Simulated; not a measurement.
# F8Cr2Co2, r2SCAN: a self-consistent calculation at fixed positions

Program: an electronic-structure code (development build), plane waves with its own PAW datasets. The cell is a known structure type with other elements put in, then strained and with its atoms displaced. It was generated, and needn't be a real material.

## Input

Lengths are in Å, energies in eV and positions fractional. Keys for the starting density, mixing and convergence are left out.

```yaml
crystal:
  lattice:
    - [4.760632, 0.021976, 0.065038]
    - [0.026764, 5.912461, 0.023493]
    - [0.068961, 0.020454, 5.077559]
  atoms:
    - { symbol: F, position: [0.198582, 0.37178, 0.434537] }
    - { symbol: F, position: [0.768934, 0.377102, 0.08233] }
    - { symbol: F, position: [0.749167, 0.613089, 0.635268] }
    - { symbol: F, position: [0.242524, 0.603634, 0.927691] }
    - { symbol: Cr, position: [0.980061, 0.178277, 0.227905] }
    - { symbol: Cr, position: [0.017393, 0.828023, 0.764522] }
    - { symbol: F, position: [0.229835, 0.137393, 0.936541] }
    - { symbol: F, position: [0.808916, 0.06262, 0.525326] }
    - { symbol: F, position: [0.73334, 0.899737, 0.069009] }
    - { symbol: F, position: [0.22006, 0.903934, 0.422436] }
    - { symbol: Co, position: [0.483388, 0.698431, 0.25678] }
    - { symbol: Co, position: [0.469939, 0.310337, 0.747227] }
kpoints:
  mp_grid: { grid: [4, 3, 4], shift: [0.5, 0.0, 0.5] }
magnetization:
  spin_polarized: false
scf:
  occupations: { method: fermi_dirac }
  lower_state_search: "off"
hamiltonian:
  pseudopotentials: { kind: paw }
  xc: r2scan
basis:
  ecutwfc: 500
```

## Result

- Free energy: -23501.5532 eV per cell, -1958.4628 eV per atom (its zero depends on the PAW datasets)
- Energy extrapolated to zero smearing: -23501.2178 eV per cell
- Valence electrons: 118
- k-points at the start of the run: 24
- Spin: not polarised

Electrons near each atom are the smooth valence density's integral over a sphere (radii in Å: F 0.96, Cr 1.40, Co 1.39). The spheres may overlap, only waves up to 11 Å⁻¹ are summed, and the values aren't ionic charges.

| Atom | Electrons |
|---|---|
| F 1 | 6.74 |
| F 2 | 6.78 |
| F 3 | 6.71 |
| F 4 | 6.74 |
| Cr 5 | 14.62 |
| Cr 6 | 13.55 |
| F 7 | 6.83 |
| F 8 | 6.78 |
| F 9 | 6.75 |
| F 10 | 6.77 |
| Co 11 | 16.35 |
| Co 12 | 16.44 |

Long-wave Fourier components of the smooth valence density, as its integral over the cell times exp(-iG·r), in electrons:

| h k l | d, Å | Re | Im |
|---|---|---|---|
| 0 1 0 | 5.912 | 2.00 | -0.84 |
| 0 0 1 | 5.076 | 2.69 | -0.18 |
| 1 0 0 | 4.759 | 0.42 | -4.10 |
| 0 1 1 | 3.866 | 2.38 | -5.59 |
| 0 1 -1 | 3.837 | -5.76 | 2.59 |
| 1 1 0 | 3.724 | 17.8 | -0.80 |
| 1 -1 0 | 3.691 | 21.1 | 6.05 |
| 1 0 1 | 3.520 | 2.71 | 0.43 |
| 1 0 -1 | 3.426 | -4.05 | 1.19 |
| 1 1 1 | 3.041 | -38.8 | -4.48 |
| 1 -1 1 | 3.009 | 39.3 | 8.17 |
| 1 1 -1 | 2.966 | 37.7 | 4.93 |
| 1 -1 -1 | 2.962 | -43.6 | -8.65 |
| 0 2 0 | 2.956 | -21.1 | 2.78 |

This state isn't known to be the ground state.
